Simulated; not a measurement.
# O8Ho, a composed functional: a self-consistent calculation at fixed positions

Program: an electronic-structure code (development build), plane waves with its own PAW datasets. The system is an isolated atom, molecule or cluster in a periodic box.

## Input

Lengths are in Å, energies in eV and positions fractional. Keys for the starting density, mixing and convergence are left out.

```yaml
crystal:
  lattice:
    - [12.31079, 0.0, 0.0]
    - [0.0, 12.31079, 0.0]
    - [0.0, 0.0, 12.31079]
  atoms:
    - { symbol: O, position: [0.395759344, 0.5, 0.330008621] }
    - { symbol: O, position: [0.5, 0.32992314, 0.451431035] }
    - { symbol: O, position: [0.604240656, 0.5, 0.330008621] }
    - { symbol: O, position: [0.32992314, 0.5, 0.548568965] }
    - { symbol: O, position: [0.5, 0.67007686, 0.451431035] }
    - { symbol: O, position: [0.5, 0.395759344, 0.669991379] }
    - { symbol: Ho, position: [0.5, 0.5, 0.5], spin: 4 }
    - { symbol: O, position: [0.5, 0.604240656, 0.669991379] }
    - { symbol: O, position: [0.67007686, 0.5, 0.548568965] }
kpoints:
  mp_grid: { grid: [1, 1, 1], shift: [0, 0, 0] }
magnetization:
  spin_polarized: true
scf:
  occupations: { method: fermi_dirac }
hamiltonian:
  pseudopotentials: { kind: paw }
  xc:
    exchange: hjs_pbesol
    correlation: pbesol
    exx: { coeff: 0.239, omega: 0.238 }
total_charge: -1
basis:
  ecutwfc: 420
```

## Result

- Free energy: -15710.6620 eV per cell, -1745.6291 eV per atom (its zero depends on the PAW datasets)
- Valence electrons: 70
- Spin: collinear
- Total spin moment of the cell: about 16.0 μB

Electrons near each atom are the smooth valence density's integral over a sphere (radii in Å: O 0.95, Ho 1.40). The spheres may overlap, only waves up to 11 Å⁻¹ are summed, and the values aren't ionic charges. The spin moments are the program's own, from other spheres that don't overlap.

| Atom | Electrons | Spin moment, μB |
|---|---|---|
| O 1 | 5.15 | 1.57 |
| O 2 | 5.27 | 1.28 |
| O 3 | 5.16 | 1.56 |
| O 4 | 5.26 | 1.30 |
| O 5 | 5.29 | 1.21 |
| O 6 | 5.17 | 1.52 |
| Ho 7 | 19.05 | 4.03 |
| O 8 | 5.16 | 1.54 |
| O 9 | 5.29 | 1.23 |

Long-wave Fourier components of the smooth valence density, as its integral over the cell times exp(-iG·r), in electrons:

| h k l | d, Å | Re | Im |
|---|---|---|---|
| 0 0 1 | 12.311 | -54.5 | 0.01 |
| 0 1 0 | 12.311 | -59.3 | 0.02 |
| 1 0 0 | 12.311 | -59.4 | 0.05 |
| 0 1 1 | 8.705 | 46.1 | 0.22 |
| 0 1 -1 | 8.705 | 46.0 | -0.27 |
| 1 0 1 | 8.705 | 46.1 | -0.32 |
| 1 0 -1 | 8.705 | 46.0 | 0.26 |
| 1 1 0 | 8.705 | 49.1 | -0.07 |
| 1 -1 0 | 8.705 | 49.2 | -0.04 |
| 1 1 1 | 7.108 | -38.0 | 0.15 |
| 1 1 -1 | 7.108 | -37.9 | -0.04 |
| 1 -1 1 | 7.108 | -37.9 | -0.01 |
| 1 -1 -1 | 7.108 | -38.0 | 0.05 |
| 0 0 2 | 6.155 | 24.7 | 0.06 |

This state isn't known to be the ground state.
